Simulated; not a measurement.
# Zr4As4, PBE: a self-consistent calculation at fixed positions

Program: an electronic-structure code (development build), plane waves with its own PAW datasets. The cell is strained, with displaced atoms. It was generated, and needn't be a real material.

## Input

Lengths are in Å, energies in eV and positions fractional. Keys for the starting density, mixing and convergence are left out.

```yaml
crystal:
  lattice:
    - [1.924036, 3.24575, -0.011032]
    - [-1.864008, 3.211092, -0.056486]
    - [0.153747, -0.131855, 12.40199]
  atoms:
    - { symbol: Zr, position: [0.335667, 0.334531, 0.115918] }
    - { symbol: Zr, position: [0.658533, 0.65578, 0.617425] }
    - { symbol: Zr, position: [0.338621, 0.30891, 0.381426] }
    - { symbol: Zr, position: [0.659121, 0.695622, 0.878421] }
    - { symbol: As, position: [0.058797, 0.991824, 0.989767] }
    - { symbol: As, position: [0.037299, 0.967595, 0.498887] }
    - { symbol: As, position: [0.630232, 0.680959, 0.242139] }
    - { symbol: As, position: [0.301047, 0.354686, 0.744987] }
kpoints:
  mp_grid: { grid: [6, 6, 2], shift: [0.5, 0.5, 0.0] }
magnetization:
  spin_polarized: false
scf:
  occupations: { method: cold, width: 0.0568 }
  lower_state_search: "off"
hamiltonian:
  pseudopotentials: { kind: paw }
  xc: pbe
basis:
  ecutwfc: 420
```

## Result

- Free energy: -36167.8489 eV per cell, -4520.9811 eV per atom (its zero depends on the PAW datasets)
- Energy extrapolated to zero smearing: -36167.8491 eV per cell
- Valence electrons: 108
- k-points at the start of the run: 36
- Spin: not polarised

Electrons near each atom are the smooth valence density's integral over a sphere (radii in Å: Zr 1.40, As 1.40). The spheres may overlap, only waves up to 11 Å⁻¹ are summed, and the values aren't ionic charges.

| Atom | Electrons |
|---|---|
| Zr 1 | 10.21 |
| Zr 2 | 10.25 |
| Zr 3 | 10.19 |
| Zr 4 | 10.29 |
| As 5 | 14.67 |
| As 6 | 14.65 |
| As 7 | 14.44 |
| As 8 | 14.45 |

Long-wave Fourier components of the smooth valence density, as its integral over the cell times exp(-iG·r), in electrons:

| h k l | d, Å | Re | Im |
|---|---|---|---|
| 0 0 1 | 12.397 | 0.15 | 1.08 |
| 0 0 2 | 6.199 | 3.24 | -0.20 |
| 0 0 3 | 4.132 | -1.03 | 1.56 |
| 1 0 0 | 3.293 | -4.25 | -8.90 |
| 0 1 0 | 3.240 | -1.29 | 3.81 |
| 1 1 0 | 3.228 | -2.65 | -4.92 |
| 1 0 1 | 3.191 | 2.70 | 3.31 |
| 1 0 -1 | 3.175 | -3.90 | -5.00 |
| 0 1 -1 | 3.159 | -1.97 | 1.41 |
| 1 1 -1 | 3.140 | 2.76 | -1.49 |
| 0 1 1 | 3.110 | 3.16 | -1.73 |
| 1 1 1 | 3.107 | -4.78 | -3.69 |
| 0 0 4 | 3.099 | 16.6 | 5.25 |
| 1 0 2 | 2.921 | 28.2 | -1.89 |

This state isn't known to be the ground state.
